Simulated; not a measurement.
# LaAlO3, r2SCAN: a self-consistent calculation at fixed positions

Program: an electronic-structure code (development build), plane waves with its own PAW datasets. The cell is strained, with displaced atoms. It was generated, and needn't be a real material.

## Input

Lengths are in Å, energies in eV and positions fractional. Keys for the starting density, mixing and convergence are left out.

```yaml
crystal:
  lattice:
    - [3.754146, -0.041924, -0.019661]
    - [-0.041924, 3.838545, -0.106782]
    - [-0.019661, -0.106782, 3.766922]
  atoms:
    - { symbol: La, position: [0.998477, 0.035676, 0.982411] }
    - { symbol: Al, position: [0.512673, 0.51733, 0.523434] }
    - { symbol: O, position: [0.465211, 0.470637, 0.027452] }
    - { symbol: O, position: [0.007188, 0.471566, 0.498007] }
    - { symbol: O, position: [0.480821, 0.002319, 0.502352] }
kpoints:
  mp_grid: { grid: [5, 5, 5], shift: [0.5, 0.5, 0.5] }
magnetization:
  spin_polarized: false
scf:
  occupations: { method: fermi_dirac }
  lower_state_search: "off"
hamiltonian:
  pseudopotentials: { kind: paw }
  xc: r2scan
basis:
  ecutwfc: 500
```

## Result

- Free energy: -8520.5537 eV per cell, -1704.1107 eV per atom (its zero depends on the PAW datasets)
- Energy extrapolated to zero smearing: -8520.5537 eV per cell
- Valence electrons: 32
- k-points at the start of the run: 63
- Spin: not polarised

Electrons near each atom are the smooth valence density's integral over a sphere (radii in Å: La 1.40, Al 1.40, O 0.95). The spheres may overlap, only waves up to 11 Å⁻¹ are summed, and the values aren't ionic charges.

| Atom | Electrons |
|---|---|
| La 1 | 8.21 |
| Al 2 | 3.96 |
| O 3 | 5.86 |
| O 4 | 5.86 |
| O 5 | 5.84 |

Long-wave Fourier components of the smooth valence density, as the integral over the cell of the density times exp(-iG·r), in electrons:

| h k l | d, Å | Re | Im |
|---|---|---|---|
| 0 1 0 | 3.833 | -0.45 | -3.10 |
| 0 0 1 | 3.762 | -0.63 | -0.12 |
| 1 0 0 | 3.753 | -0.37 | -1.83 |
| 0 1 -1 | 2.764 | -0.57 | -1.96 |
| 1 -1 0 | 2.712 | -0.64 | 1.31 |
| 1 0 -1 | 2.672 | -0.49 | -1.12 |
| 1 1 0 | 2.652 | -1.12 | -0.09 |
| 1 0 1 | 2.642 | -0.85 | 0.71 |
| 0 1 1 | 2.613 | -0.94 | 0.45 |
| 1 -1 1 | 2.234 | 12.5 | -0.13 |
| 1 1 -1 | 2.217 | 11.9 | 2.17 |
| 1 -1 -1 | 2.168 | 12.0 | 0.64 |
| 1 1 1 | 2.121 | 11.6 | 1.39 |
| 0 2 0 | 1.917 | 9.24 | 1.52 |

This state isn't known to be the ground state.
